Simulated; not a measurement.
# S4In4, PBE: a self-consistent calculation at fixed positions

Program: an electronic-structure code (development build), plane waves with its own PAW datasets. The cell is a known structure type with other elements put in, at an estimated volume. It was generated, and needn't be a real material.

## Input

Lengths are in Å, energies in eV and positions fractional. Keys for the starting density, mixing and convergence are left out.

```yaml
crystal:
  lattice:
    - [10.596143, 0.0, 0.0]
    - [0.0, 3.951919, 0.0]
    - [0.216538, 0.0, 4.427399]
  atoms:
    - { symbol: S, position: [0.16, 0.5, 0.482] }
    - { symbol: S, position: [0.84, 0.5, 0.518] }
    - { symbol: S, position: [0.34, 0.0, 0.018] }
    - { symbol: S, position: [0.66, 0.0, 0.982] }
    - { symbol: In, position: [0.384, 0.5, 0.621] }
    - { symbol: In, position: [0.616, 0.5, 0.379] }
    - { symbol: In, position: [0.116, 0.0, 0.879] }
    - { symbol: In, position: [0.884, 0.0, 0.121] }
kpoints:
  mp_grid: { grid: [2, 5, 4], shift: [0.0, 0.0, 0.5] }
magnetization:
  spin_polarized: false
scf:
  occupations: { method: fermi_dirac }
  lower_state_search: "off"
hamiltonian:
  pseudopotentials: { kind: paw }
  xc: pbe
basis:
  ecutwfc: 420
```

## Result

- Free energy: -26003.2051 eV per cell, -3250.4006 eV per atom (its zero depends on the PAW datasets)
- Energy extrapolated to zero smearing: -26003.2051 eV per cell
- Valence electrons: 76
- k-points at the start of the run: 12
- Spin: not polarised

Electrons near each atom are the smooth valence density's integral over a sphere (radii in Å: S 1.32, In 1.40). The spheres may overlap, only waves up to 11 Å⁻¹ are summed, and the values aren't ionic charges.

| Atom | Electrons |
|---|---|
| S 1 | 5.30 |
| S 2 | 5.30 |
| S 3 | 5.30 |
| S 4 | 5.30 |
| In 5 | 11.47 |
| In 6 | 11.47 |
| In 7 | 11.47 |
| In 8 | 11.47 |

Long-wave Fourier components of the smooth valence density, as the integral over the cell of the density times exp(-iG·r), in electrons:

| h k l | d, Å | Re | Im |
|---|---|---|---|
| 2 0 0 | 5.292 | -3.11 | 0.00 |
| 1 0 1 | 4.157 | 27.9 | 0.00 |
| 1 0 -1 | 4.015 | -3.62 | 0.00 |
| 1 1 0 | 3.702 | 18.8 | 0.00 |
| 1 -1 0 | 3.702 | 18.8 | 0.00 |
| 0 1 1 | 2.948 | 31.9 | 0.00 |
| 0 1 -1 | 2.948 | 31.9 | 0.00 |
| 3 0 1 | 2.827 | 13.6 | 0.00 |
| 3 0 -1 | 2.696 | -17.9 | 0.00 |
| 4 0 0 | 2.646 | -31.0 | 0.00 |
| 3 1 0 | 2.632 | -7.13 | 0.00 |
| 3 -1 0 | 2.632 | -7.13 | 0.00 |
| 2 1 1 | 2.612 | 17.7 | 0.00 |
| 2 -1 1 | 2.612 | 17.7 | 0.00 |

This state isn't known to be the ground state.
